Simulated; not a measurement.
# Cr2Sb2, r2SCAN: a self-consistent calculation at fixed positions

Program: an electronic-structure code (development build), plane waves with its own PAW datasets. The cell is strained, with displaced atoms. It was generated, and needn't be a real material.

## Input

Lengths are in Å, energies in eV and positions fractional. Keys for the starting density, mixing and convergence are left out.

```yaml
crystal:
  lattice:
    - [2.133997, 3.667659, 0.022312]
    - [-2.097439, 3.646552, 0.009052]
    - [0.017559, 0.02398, 5.513878]
  atoms:
    - { symbol: Cr, position: [0.964859, 0.02319, 0.00415], spin: 3.0 }
    - { symbol: Cr, position: [0.990234, 0.986476, 0.509762], spin: 3.0 }
    - { symbol: Sb, position: [0.366432, 0.322488, 0.226617] }
    - { symbol: Sb, position: [0.662279, 0.643821, 0.755948] }
kpoints:
  mp_grid: { grid: [5, 5, 3], shift: [0.5, 0.0, 0.0] }
magnetization:
  spin_polarized: true
scf:
  occupations: { method: fermi_dirac }
hamiltonian:
  pseudopotentials: { kind: paw }
  xc: r2scan
basis:
  ecutwfc: 500
```

## Result

- Free energy: -19763.9074 eV per cell, -4940.9768 eV per atom (its zero depends on the PAW datasets)
- Energy extrapolated to zero smearing: -19763.8825 eV per cell
- Valence electrons: 58
- k-points at the start of the run: 38
- Spin: collinear
- Total spin moment of the cell: about 0.2 μB

Electrons near each atom are the smooth valence density's integral over a sphere (radii in Å: Cr 1.40, Sb 1.40). The spheres may overlap, only waves up to 11 Å⁻¹ are summed, and the values aren't ionic charges. The spin moments are the program's own, from other spheres that don't overlap.

| Atom | Electrons | Spin moment, μB |
|---|---|---|
| Cr 1 | 13.32 | -3.04 |
| Cr 2 | 13.13 | 3.34 |
| Sb 3 | 13.24 | 0.01 |
| Sb 4 | 13.23 | -0.02 |

Long-wave Fourier components of the smooth valence density, as the integral over the cell of the density times exp(-iG·r), in electrons:

| h k l | d, Å | Re | Im |
|---|---|---|---|
| 0 0 1 | 5.514 | 2.33 | 0.56 |
| 1 0 0 | 3.678 | 8.51 | 4.10 |
| 1 1 0 | 3.657 | 13.5 | 2.21 |
| 0 1 0 | 3.647 | 9.98 | -1.81 |
| 1 0 1 | 3.074 | -15.6 | 2.42 |
| 1 1 1 | 3.060 | 16.2 | 0.80 |
| 1 0 -1 | 3.046 | 13.0 | -0.75 |
| 0 1 -1 | 3.043 | 14.3 | -1.82 |
| 0 1 1 | 3.040 | -15.9 | -4.42 |
| 1 1 -1 | 3.035 | -17.1 | -0.33 |
| 0 0 2 | 2.757 | 1.35 | -3.35 |
| 1 0 2 | 2.216 | 20.3 | 0.93 |
| 1 1 2 | 2.211 | 21.5 | 1.20 |
| 0 1 -2 | 2.200 | 23.2 | 0.80 |

This state isn't known to be the ground state.
